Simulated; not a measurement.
# HLu, PBE: a self-consistent calculation at fixed positions

Program: an electronic-structure code (development build), plane waves with its own PAW datasets. The cell is a known structure type with other elements put in, at an estimated volume. It was generated, and needn't be a real material.

## Input

Lengths are in Å, energies in eV and positions fractional. Keys for the starting density, mixing and convergence are left out.

```yaml
crystal:
  lattice:
    - [0.0, 2.56974, 2.56974]
    - [2.56974, 0.0, 2.56974]
    - [2.56974, 2.56974, 0.0]
  atoms:
    - { symbol: H, position: [0.0, 0.0, 0.0] }
    - { symbol: Lu, position: [0.5, 0.5, 0.5] }
kpoints:
  mp_grid: { grid: [6, 6, 6], shift: [0.0, 0.0, 0.0] }
magnetization:
  spin_polarized: false
scf:
  occupations: { method: fermi_dirac, width: 0.0386 }
  lower_state_search: "off"
hamiltonian:
  pseudopotentials: { kind: paw }
  xc: pbe
basis:
  ecutwfc: 420
```

## Result

- Free energy: -14748.6227 eV per cell, -7374.3113 eV per atom (its zero depends on the PAW datasets)
- Energy extrapolated to zero smearing: -14748.6205 eV per cell
- Valence electrons: 26
- k-points at the start of the run: 16
- Spin: not polarised

Electrons near each atom are the smooth valence density's integral over a sphere (radii in Å: H 0.66, Lu 1.40). The spheres may overlap, only waves up to 11 Å⁻¹ are summed, and the values aren't ionic charges.

| Atom | Electrons |
|---|---|
| H 1 | 0.58 |
| Lu 2 | 22.78 |

Long-wave Fourier components of the smooth valence density, as its integral over the cell times exp(-iG·r), in electrons:

| h k l | d, Å | Re | Im |
|---|---|---|---|
| 0 0 1 | 2.967 | -16.4 | 0.00 |
| 0 1 0 | 2.967 | -16.4 | 0.00 |
| 1 0 0 | 2.967 | -16.4 | 0.00 |
| 1 1 1 | 2.967 | -16.4 | 0.00 |
| 0 1 1 | 2.570 | 16.1 | 0.00 |
| 1 0 1 | 2.570 | 16.1 | 0.00 |
| 1 1 0 | 2.570 | 16.1 | 0.00 |
| 0 1 -1 | 1.817 | 11.7 | 0.00 |
| 1 0 -1 | 1.817 | 11.7 | 0.00 |
| 1 1 2 | 1.817 | 11.7 | 0.00 |
| 1 2 1 | 1.817 | 11.7 | 0.00 |
| 1 -1 0 | 1.817 | 11.7 | 0.00 |
| 2 1 1 | 1.817 | 11.7 | 0.00 |
| 0 1 2 | 1.550 | -8.80 | 0.00 |

This state isn't known to be the ground state.
